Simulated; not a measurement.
# Pb2Br2F2, LDA: a self-consistent calculation at fixed positions

Program: an electronic-structure code (development build), plane waves with its own PAW datasets. The cell is strained, with displaced atoms. It was generated, and needn't be a real material.

## Input

Lengths are in Å, energies in eV and positions fractional. Keys for the starting density, mixing and convergence are left out.

```yaml
crystal:
  lattice:
    - [4.15079, -0.007916, 0.009195]
    - [-0.007916, 4.130674, -0.001994]
    - [0.016696, -0.00362, 7.533297]
  atoms:
    - { symbol: Pb, position: [0.000894, 0.51501, 0.210329] }
    - { symbol: Pb, position: [0.501914, 0.017351, 0.801013] }
    - { symbol: Br, position: [0.017506, 0.496771, 0.650021] }
    - { symbol: Br, position: [0.514695, 0.011872, 0.336327] }
    - { symbol: F, position: [0.492387, 0.489944, 0.992336] }
    - { symbol: F, position: [0.014758, 0.019004, 0.981868] }
kpoints:
  mp_grid: { grid: [4, 4, 3], shift: [0.5, 0.5, 0.0] }
magnetization:
  spin_polarized: false
scf:
  occupations: { method: fermi_dirac }
  lower_state_search: "off"
hamiltonian:
  pseudopotentials: { kind: paw }
  xc: lda
basis:
  ecutwfc: 420
```

## Result

- Free energy: -30184.0581 eV per cell, -5030.6763 eV per atom (its zero depends on the PAW datasets)
- Energy extrapolated to zero smearing: -30184.0581 eV per cell
- Valence electrons: 56
- k-points at the start of the run: 24
- Spin: not polarised

Electrons near each atom are the smooth valence density's integral over a sphere (radii in Å: Pb 1.40, Br 1.40, F 0.96). The spheres may overlap, only waves up to 11 Å⁻¹ are summed, and the values aren't ionic charges.

| Atom | Electrons |
|---|---|
| Pb 1 | 11.76 |
| Pb 2 | 11.79 |
| Br 3 | 6.07 |
| Br 4 | 6.07 |
| F 5 | 6.64 |
| F 6 | 6.64 |

Long-wave Fourier components of the smooth valence density, as its integral over the cell times exp(-iG·r), in electrons:

| h k l | d, Å | Re | Im |
|---|---|---|---|
| 0 0 1 | 7.533 | 13.7 | 0.61 |
| 1 0 0 | 4.151 | -0.02 | -0.89 |
| 0 1 0 | 4.131 | -0.06 | -1.68 |
| 0 0 2 | 3.767 | -6.38 | 2.71 |
| 1 0 1 | 3.642 | -0.36 | -10.8 |
| 1 0 -1 | 3.629 | -1.49 | 9.31 |
| 0 1 -1 | 3.623 | -0.80 | -11.7 |
| 0 1 1 | 3.620 | 2.42 | 9.74 |
| 1 -1 0 | 2.933 | -9.11 | -0.85 |
| 1 1 0 | 2.922 | -9.13 | 1.75 |
| 1 0 2 | 2.796 | -0.64 | -12.0 |
| 0 1 -2 | 2.784 | -1.05 | -13.3 |
| 1 0 -2 | 2.783 | 0.17 | 10.4 |
| 0 1 2 | 2.782 | 1.00 | 11.6 |

This state isn't known to be the ground state.
